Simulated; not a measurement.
# SrCl2, r2SCAN: a self-consistent calculation at fixed positions

Program: an electronic-structure code (development build), plane waves with its own PAW datasets. The cell is a known structure type with other elements put in, at an estimated volume. It was generated, and needn't be a real material.

## Input

Lengths are in Å, energies in eV and positions fractional. Keys for the starting density, mixing and convergence are left out.

```yaml
crystal:
  lattice:
    - [0.0, 3.546142, 3.546142]
    - [3.546142, 0.0, 3.546142]
    - [3.546142, 3.546142, 0.0]
  atoms:
    - { symbol: Sr, position: [0.0, 0.0, 0.0] }
    - { symbol: Cl, position: [0.25, 0.25, 0.25] }
    - { symbol: Cl, position: [0.75, 0.75, 0.75] }
kpoints:
  mp_grid: { grid: [5, 5, 5], shift: [0.0, 0.0, 0.0] }
magnetization:
  spin_polarized: false
scf:
  occupations: { method: methfessel_paxton, width: 0.022 }
  lower_state_search: "off"
hamiltonian:
  pseudopotentials: { kind: paw }
  xc: r2scan
basis:
  ecutwfc: 500
```

## Result

- Free energy: -5730.6991 eV per cell, -1910.2330 eV per atom (its zero depends on the PAW datasets)
- Energy extrapolated to zero smearing: -5730.6991 eV per cell
- Valence electrons: 24
- k-points at the start of the run: 10
- Spin: not polarised

Electrons near each atom are the smooth valence density's integral over a sphere (radii in Å: Sr 1.40, Cl 1.28). The spheres may overlap, only waves up to 11 Å⁻¹ are summed, and the values aren't ionic charges.

| Atom | Electrons |
|---|---|
| Sr 1 | 7.92 |
| Cl 2 | 6.26 |
| Cl 3 | 6.26 |

Long-wave Fourier components of the smooth valence density, as its integral over the cell times exp(-iG·r), in electrons:

| h k l | d, Å | Re | Im |
|---|---|---|---|
| 1 1 1 | 4.095 | 6.16 | 0.00 |
| 0 0 1 | 4.095 | 6.16 | 0.00 |
| 0 1 0 | 4.095 | 6.16 | 0.00 |
| 1 0 0 | 4.095 | 6.16 | 0.00 |
| 0 1 1 | 3.546 | -3.28 | 0.00 |
| 1 0 1 | 3.546 | -3.28 | 0.00 |
| 1 1 0 | 3.546 | -3.28 | 0.00 |
| 1 1 2 | 2.507 | 8.82 | 0.00 |
| 1 2 1 | 2.507 | 8.82 | 0.00 |
| 1 -1 0 | 2.507 | 8.82 | 0.00 |
| 2 1 1 | 2.507 | 8.82 | 0.00 |
| 0 1 -1 | 2.507 | 8.82 | 0.00 |
| 1 0 -1 | 2.507 | 8.82 | 0.00 |
| 1 2 2 | 2.138 | 2.72 | 0.00 |

This state isn't known to be the ground state.
